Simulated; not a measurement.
# Y2Pt4, BLYP: a self-consistent calculation at fixed positions

Program: an electronic-structure code (development build), plane waves with its own PAW datasets. The cell is a known structure type with other elements put in, then strained and with its atoms displaced. It was generated, and needn't be a real material.

## Input

Lengths are in Å, energies in eV and positions fractional. Keys for the starting density, mixing and convergence are left out.

```yaml
crystal:
  lattice:
    - [-0.014446, 3.711289, 3.718207]
    - [3.664845, -0.034002, 3.737763]
    - [3.710926, 3.776926, -0.080083]
  atoms:
    - { symbol: "Y", position: [0.992253, 0.029596, 0.000451] }
    - { symbol: "Y", position: [0.198514, 0.291502, 0.245849] }
    - { symbol: Pt, position: [0.626789, 0.58757, 0.645206] }
    - { symbol: Pt, position: [0.139208, 0.624497, 0.632498] }
    - { symbol: Pt, position: [0.678652, 0.587229, 0.131187] }
    - { symbol: Pt, position: [0.630187, 0.158192, 0.58461] }
kpoints:
  mp_grid: { grid: [4, 4, 4], shift: [0.5, 0.5, 0.5] }
magnetization:
  spin_polarized: false
scf:
  occupations: { method: fermi_dirac }
  lower_state_search: "off"
hamiltonian:
  pseudopotentials: { kind: paw }
  xc: blyp
basis:
  ecutwfc: 420
```

## Result

- Free energy: -57922.2740 eV per cell, -9653.7123 eV per atom (its zero depends on the PAW datasets)
- Energy extrapolated to zero smearing: -57922.2244 eV per cell
- Valence electrons: 94
- k-points at the start of the run: 32
- Spin: not polarised

Electrons near each atom are the smooth valence density's integral over a sphere (radii in Å: Y 1.40, Pt 1.40). The spheres may overlap, only waves up to 11 Å⁻¹ are summed, and the values aren't ionic charges.

| Atom | Electrons |
|---|---|
| Y 1 | 9.06 |
| Y 2 | 9.16 |
| Pt 3 | 17.43 |
| Pt 4 | 17.38 |
| Pt 5 | 17.47 |
| Pt 6 | 17.50 |

Long-wave Fourier components of the smooth valence density, as its integral over the cell times exp(-iG·r), in electrons:

| h k l | d, Å | Re | Im |
|---|---|---|---|
| 0 0 1 | 4.393 | -13.0 | 10.9 |
| 0 1 0 | 4.321 | -20.8 | 4.23 |
| 1 0 0 | 4.293 | -6.65 | 15.5 |
| 1 1 1 | 4.271 | -16.4 | -9.78 |
| 1 1 0 | 3.767 | 5.73 | -1.36 |
| 1 0 1 | 3.760 | 7.97 | -2.57 |
| 0 1 1 | 3.695 | -2.30 | 0.10 |
| 0 1 -1 | 2.697 | 9.58 | 3.46 |
| 1 0 -1 | 2.659 | 8.70 | 3.25 |
| 1 1 2 | 2.646 | 8.44 | 2.70 |
| 2 1 1 | 2.627 | 7.58 | -1.85 |
| 1 -1 0 | 2.625 | 6.24 | -4.71 |
| 1 2 1 | 2.617 | 8.99 | -3.76 |
| 1 1 -1 | 2.296 | 9.53 | -20.3 |

This state isn't known to be the ground state.
